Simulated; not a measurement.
# K2TeBr6, PBEsol: a self-consistent calculation at fixed positions

Program: an electronic-structure code (development build), plane waves with its own PAW datasets. The cell matches entry 2107058 of the Crystallography Open Database, at 0.999 times its volume per atom.

## Input

Lengths are in Å, energies in eV and positions fractional. Keys for the starting density, mixing and convergence are left out.

```yaml
crystal:
  lattice:
    - [0.0, 5.370218, 5.370218]
    - [5.370218, 0.0, 5.370218]
    - [5.370218, 5.370218, 0.0]
  atoms:
    - { symbol: K, position: [0.25, 0.25, 0.25] }
    - { symbol: K, position: [0.75, 0.75, 0.75] }
    - { symbol: Te, position: [0.0, 0.0, 0.0] }
    - { symbol: Br, position: [0.7532, 0.2468, 0.2468] }
    - { symbol: Br, position: [0.2468, 0.7532, 0.2468] }
    - { symbol: Br, position: [0.2468, 0.7532, 0.7532] }
    - { symbol: Br, position: [0.7532, 0.2468, 0.7532] }
    - { symbol: Br, position: [0.2468, 0.2468, 0.7532] }
    - { symbol: Br, position: [0.7532, 0.7532, 0.2468] }
kpoints:
  mp_grid: { grid: [3, 3, 3], shift: [0.0, 0.0, 0.0] }
magnetization:
  spin_polarized: false
scf:
  occupations: { method: fermi_dirac, width: 0.0668 }
  lower_state_search: "off"
hamiltonian:
  pseudopotentials: { kind: paw }
  xc: pbesol
basis:
  ecutwfc: 420
```

## Result

- Free energy: -26361.3856 eV per cell, -2929.0428 eV per atom (its zero depends on the PAW datasets)
- Energy extrapolated to zero smearing: -26361.3856 eV per cell
- Valence electrons: 76
- k-points at the start of the run: 4
- Spin: not polarised

Electrons near each atom are the smooth valence density's integral over a sphere (radii in Å: K 1.40, Te 1.40, Br 1.40). The spheres may overlap, only waves up to 11 Å⁻¹ are summed, and the values aren't ionic charges.

| Atom | Electrons |
|---|---|
| K 1 | 7.77 |
| K 2 | 7.77 |
| Te 3 | 13.94 |
| Br 4 | 6.05 |
| Br 5 | 6.05 |
| Br 6 | 6.05 |
| Br 7 | 6.05 |
| Br 8 | 6.05 |
| Br 9 | 6.05 |

Long-wave Fourier components of the smooth valence density, as its integral over the cell times exp(-iG·r), in electrons:

| h k l | d, Å | Re | Im |
|---|---|---|---|
| 0 1 0 | 6.201 | 14.3 | 0.00 |
| 1 0 0 | 6.201 | 14.3 | 0.00 |
| 1 1 1 | 6.201 | 14.3 | 0.00 |
| 0 0 1 | 6.201 | 14.3 | 0.00 |
| 0 1 1 | 5.370 | 9.44 | 0.00 |
| 1 0 1 | 5.370 | 9.44 | 0.00 |
| 1 1 0 | 5.370 | 9.44 | 0.00 |
| 1 1 2 | 3.797 | 14.7 | 0.00 |
| 1 2 1 | 3.797 | 14.7 | 0.00 |
| 1 -1 0 | 3.797 | 14.7 | 0.00 |
| 2 1 1 | 3.797 | 14.7 | 0.00 |
| 0 1 -1 | 3.797 | 14.7 | 0.00 |
| 1 0 -1 | 3.797 | 14.7 | 0.00 |
| 0 2 1 | 3.238 | 9.67 | 0.00 |

This state isn't known to be the ground state.
